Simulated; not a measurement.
# Al2P2O8, PBE: a self-consistent calculation at fixed positions

Program: an electronic-structure code (development build), plane waves with its own PAW datasets. The cell matches entry 2012011 of the Crystallography Open Database, at 1.041 times its volume per atom.

## Input

Lengths are in Å, energies in eV and positions fractional. Keys for the starting density, mixing and convergence are left out.

```yaml
crystal:
  lattice:
    - [2.583519, 4.474785, 0.0]
    - [-2.583519, 4.474785, 0.0]
    - [0.0, 0.0, 8.457761]
  atoms:
    - { symbol: Al, position: [0.33333, 0.33334, 0.0625] }
    - { symbol: Al, position: [0.66666, 0.66667, 0.5625] }
    - { symbol: P, position: [0.33333, 0.33334, 0.4365] }
    - { symbol: P, position: [0.66666, 0.66667, 0.9365] }
    - { symbol: O, position: [0.33333, 0.33334, 0.2616] }
    - { symbol: O, position: [0.66666, 0.66667, 0.7616] }
    - { symbol: O, position: [0.5109, 0.9782, 0.9954] }
    - { symbol: O, position: [0.0218, 0.4891, 0.4954] }
    - { symbol: O, position: [0.5109, 0.5109, 0.9954] }
    - { symbol: O, position: [0.4891, 0.0218, 0.4954] }
    - { symbol: O, position: [0.9782, 0.5109, 0.9954] }
    - { symbol: O, position: [0.4891, 0.4891, 0.4954] }
kpoints:
  mp_grid: { grid: [4, 4, 2], shift: [0.0, 0.0, 0.5] }
magnetization:
  spin_polarized: false
scf:
  occupations: { method: fermi_dirac }
  lower_state_search: "off"
hamiltonian:
  pseudopotentials: { kind: paw }
  xc: pbe
basis:
  ecutwfc: 420
```

## Result

- Free energy: -7136.5416 eV per cell, -594.7118 eV per atom (its zero depends on the PAW datasets)
- Energy extrapolated to zero smearing: -7136.5416 eV per cell
- Valence electrons: 64
- k-points at the start of the run: 4
- Spin: not polarised

Electrons near each atom are the smooth valence density's integral over a sphere (radii in Å: Al 1.40, P 1.39, O 0.95). The spheres may overlap, only waves up to 11 Å⁻¹ are summed, and the values aren't ionic charges.

| Atom | Electrons |
|---|---|
| Al 1 | 5.22 |
| Al 2 | 5.22 |
| P 3 | 11.01 |
| P 4 | 11.01 |
| O 5 | 6.09 |
| O 6 | 6.09 |
| O 7 | 6.09 |
| O 8 | 6.09 |
| O 9 | 6.09 |
| O 10 | 6.09 |
| O 11 | 6.09 |
| O 12 | 6.09 |

Long-wave Fourier components of the smooth valence density, as its integral over the cell times exp(-iG·r), in electrons:

| h k l | d, Å | Re | Im |
|---|---|---|---|
| 1 1 0 | 4.475 | -20.2 | 0.00 |
| 0 1 0 | 4.475 | -20.2 | 0.00 |
| 1 0 0 | 4.475 | -20.2 | 0.00 |
| 0 0 2 | 4.229 | 26.4 | 5.56 |
| 1 1 1 | 3.955 | 11.3 | -5.77 |
| 1 1 -1 | 3.955 | -11.3 | -5.77 |
| 0 1 1 | 3.955 | -11.3 | 5.77 |
| 0 1 -1 | 3.955 | 11.3 | 5.77 |
| 1 0 1 | 3.955 | -11.3 | 5.77 |
| 1 0 -1 | 3.955 | 11.3 | 5.77 |
| 0 1 2 | 3.074 | -6.08 | -1.98 |
| 0 1 -2 | 3.074 | -6.08 | 1.98 |
| 1 0 2 | 3.074 | -6.08 | -1.98 |
| 1 0 -2 | 3.074 | -6.08 | 1.98 |

This state isn't known to be the ground state.
